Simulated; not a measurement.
# S4Au2Ni2, revPBE +U with spin-orbit coupling: a self-consistent calculation at fixed positions

Program: an electronic-structure code (development build), plane waves with its own PAW datasets. The cell is a known structure type with other elements put in, at an estimated volume. It was generated, and needn't be a real material.

## Input

Lengths are in Å, energies in eV and positions fractional. Keys for the starting density, mixing and convergence are left out.

```yaml
crystal:
  lattice:
    - [1.576369, 2.730351, 0.0]
    - [-1.576369, 2.730351, 0.0]
    - [0.0, 0.0, 14.721662]
  atoms:
    - { symbol: S, position: [0.0, 0.0, 0.156] }
    - { symbol: S, position: [0.0, 0.0, 0.656] }
    - { symbol: S, position: [0.0, 0.0, 0.344] }
    - { symbol: S, position: [0.0, 0.0, 0.844] }
    - { symbol: Au, position: [0.0, 0.0, 0.5] }
    - { symbol: Au, position: [0.0, 0.0, 0.0] }
    - { symbol: Ni, position: [0.3333, 0.3334, 0.25], spin: 2, spin_axis: [0.0, 0.0, 1.0] }
    - { symbol: Ni, position: [0.6666, 0.6667, 0.75], spin: -2, spin_axis: [0.0, 0.0, 1.0] }
kpoints:
  mp_grid: { grid: [7, 7, 2], shift: [0.0, 0.0, 0.5] }
magnetization:
  noncollinear: true
  spin_orbit: true
scf:
  occupations: { method: fermi_dirac }
hamiltonian:
  pseudopotentials: { kind: paw_fr }
  xc: revpbe
  hubbard:
    projectors: all-electron-ortho-atomic
    sites: [{ species: Ni, l: d, u_eff: 6.29 }]
basis:
  ecutwfc: 420
```

## Result

- Free energy: -41693.3631 eV per cell, -5211.6704 eV per atom (its zero depends on the PAW datasets)
- Energy extrapolated to zero smearing: -41693.3138 eV per cell
- Valence electrons: 98
- k-points at the start of the run: 28
- Spin: spinor wavefunctions
- Total spin moment of the cell: about (0.0, 0.0, 0.0) μB

Electrons near each atom are the smooth valence density's integral over a sphere (radii in Å: S 1.32, Au 1.40, Ni 1.38). The spheres may overlap, only waves up to 11 Å⁻¹ are summed, and the values aren't ionic charges. The spin moments are the program's own, under a smooth weight round each atom that overlaps its neighbours', so an atom can show some of a neighbour's spin and they needn't add up to the total.

| Atom | Electrons | Spin moment (x, y, z), μB |
|---|---|---|
| S 1 | 5.54 | 0.00, 0.00, 0.06 |
| S 2 | 5.54 | 0.00, 0.00, -0.06 |
| S 3 | 5.54 | 0.00, 0.00, 0.06 |
| S 4 | 5.54 | 0.00, 0.00, -0.06 |
| Au 5 | 17.93 | 0.00, 0.00, 0.00 |
| Au 6 | 17.93 | 0.00, 0.00, 0.00 |
| Ni 7 | 18.13 | 0.00, 0.00, 1.09 |
| Ni 8 | 18.13 | 0.00, 0.00, -1.09 |

Eigenvalues of the Hubbard occupation matrices (spin and orbital together):

- Ni 7 3d: 0.39 0.45 0.96 0.96 0.97 0.97 0.98 0.98 0.98 0.99
- Ni 8 3d: 0.39 0.45 0.96 0.96 0.97 0.97 0.98 0.98 0.98 0.99

Long-wave Fourier components of the smooth valence density, as its integral over the cell times exp(-iG·r), in electrons:

| h k l | d, Å | Re | Im |
|---|---|---|---|
| 0 0 2 | 7.361 | -7.22 | 0.00 |
| 0 0 4 | 3.680 | 47.0 | 0.00 |
| 0 1 0 | 2.730 | 16.9 | 0.00 |
| 1 0 0 | 2.730 | 16.9 | 0.00 |
| 1 1 0 | 2.730 | 16.9 | 0.00 |
| 0 1 1 | 2.685 | -22.2 | 0.01 |
| 0 1 -1 | 2.685 | 22.2 | -0.01 |
| 1 0 1 | 2.685 | -22.2 | -0.01 |
| 1 0 -1 | 2.685 | 22.2 | 0.01 |
| 1 1 1 | 2.685 | 22.2 | 0.00 |
| 1 1 -1 | 2.685 | -22.2 | 0.00 |
| 0 1 2 | 2.560 | 29.5 | 0.00 |
| 0 1 -2 | 2.560 | 29.5 | 0.00 |
| 1 0 2 | 2.560 | 29.5 | 0.00 |

This state isn't known to be the ground state.
